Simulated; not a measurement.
# CsHgN3Ge6, r2SCAN +U: a self-consistent calculation at fixed positions

Program: an electronic-structure code (development build), plane waves with its own PAW datasets. The cell is a known structure type with other elements put in, at an estimated volume. It was generated, and needn't be a real material.

## Input

Lengths are in Å, energies in eV and positions fractional. Keys for the starting density, mixing and convergence are left out.

```yaml
crystal:
  lattice:
    - [6.098304, 0.0, 0.0]
    - [0.0, 6.098304, 0.0]
    - [0.0, 0.0, 6.098304]
  atoms:
    - { symbol: Cs, position: [0.0, 0.0, 0.0] }
    - { symbol: Hg, position: [0.5, 0.5, 0.5] }
    - { symbol: "N", position: [0.0, 0.5, 0.5] }
    - { symbol: "N", position: [0.5, 0.0, 0.5] }
    - { symbol: "N", position: [0.5, 0.5, 0.0] }
    - { symbol: Ge, position: [0.0, 0.24, 0.5] }
    - { symbol: Ge, position: [0.0, 0.76, 0.5] }
    - { symbol: Ge, position: [0.5, 0.0, 0.24] }
    - { symbol: Ge, position: [0.5, 0.0, 0.76] }
    - { symbol: Ge, position: [0.24, 0.5, 0.0] }
    - { symbol: Ge, position: [0.76, 0.5, 0.0] }
kpoints:
  mp_grid: { grid: [3, 3, 3], shift: [0.0, 0.0, 0.0] }
magnetization:
  spin_polarized: false
scf:
  occupations: { method: fermi_dirac }
  lower_state_search: "off"
hamiltonian:
  pseudopotentials: { kind: paw }
  xc: r2scan
  hubbard:
    projectors: all-electron-ortho-atomic
    sites: [{ species: Hg, l: d, u_eff: 4.36 }]
basis:
  ecutwfc: 500
```

## Result

- Free energy: -46471.6623 eV per cell, -4224.6966 eV per atom (its zero depends on the PAW datasets)
- Energy extrapolated to zero smearing: -46471.5276 eV per cell
- Valence electrons: 128
- k-points at the start of the run: 4
- Spin: not polarised

Electrons near each atom are the smooth valence density's integral over a sphere (radii in Å: Cs 1.40, Hg 1.40, N 1.02, Ge 1.40). The spheres may overlap, only waves up to 11 Å⁻¹ are summed, and the values aren't ionic charges.

| Atom | Electrons |
|---|---|
| Cs 1 | 6.77 |
| Hg 2 | 18.60 |
| N 3 | 5.46 |
| N 4 | 5.46 |
| N 5 | 5.46 |
| Ge 6 | 13.71 |
| Ge 7 | 13.71 |
| Ge 8 | 13.71 |
| Ge 9 | 13.71 |
| Ge 10 | 13.71 |
| Ge 11 | 13.71 |

Eigenvalues of the Hubbard occupation matrices (for one spin):

- Hg 2 5d: 0.99 0.99 0.99 1.00 1.00

Long-wave Fourier components of the smooth valence density, as its integral over the cell times exp(-iG·r), in electrons:

| h k l | d, Å | Re | Im |
|---|---|---|---|
| 0 0 1 | 6.098 | -14.0 | 0.00 |
| 0 1 0 | 6.098 | -14.0 | 0.00 |
| 1 0 0 | 6.098 | -14.0 | 0.00 |
| 0 1 1 | 4.312 | -6.08 | 0.00 |
| 0 1 -1 | 4.312 | -6.08 | 0.00 |
| 1 0 1 | 4.312 | -6.08 | 0.00 |
| 1 0 -1 | 4.312 | -6.08 | 0.00 |
| 1 1 0 | 4.312 | -6.08 | 0.00 |
| 1 -1 0 | 4.312 | -6.08 | 0.00 |
| 1 1 1 | 3.521 | -2.91 | 0.00 |
| 1 1 -1 | 3.521 | -2.91 | 0.00 |
| 1 -1 1 | 3.521 | -2.91 | 0.00 |
| 1 -1 -1 | 3.521 | -2.91 | 0.00 |
| 0 0 2 | 3.049 | 46.3 | 0.00 |

This state isn't known to be the ground state.
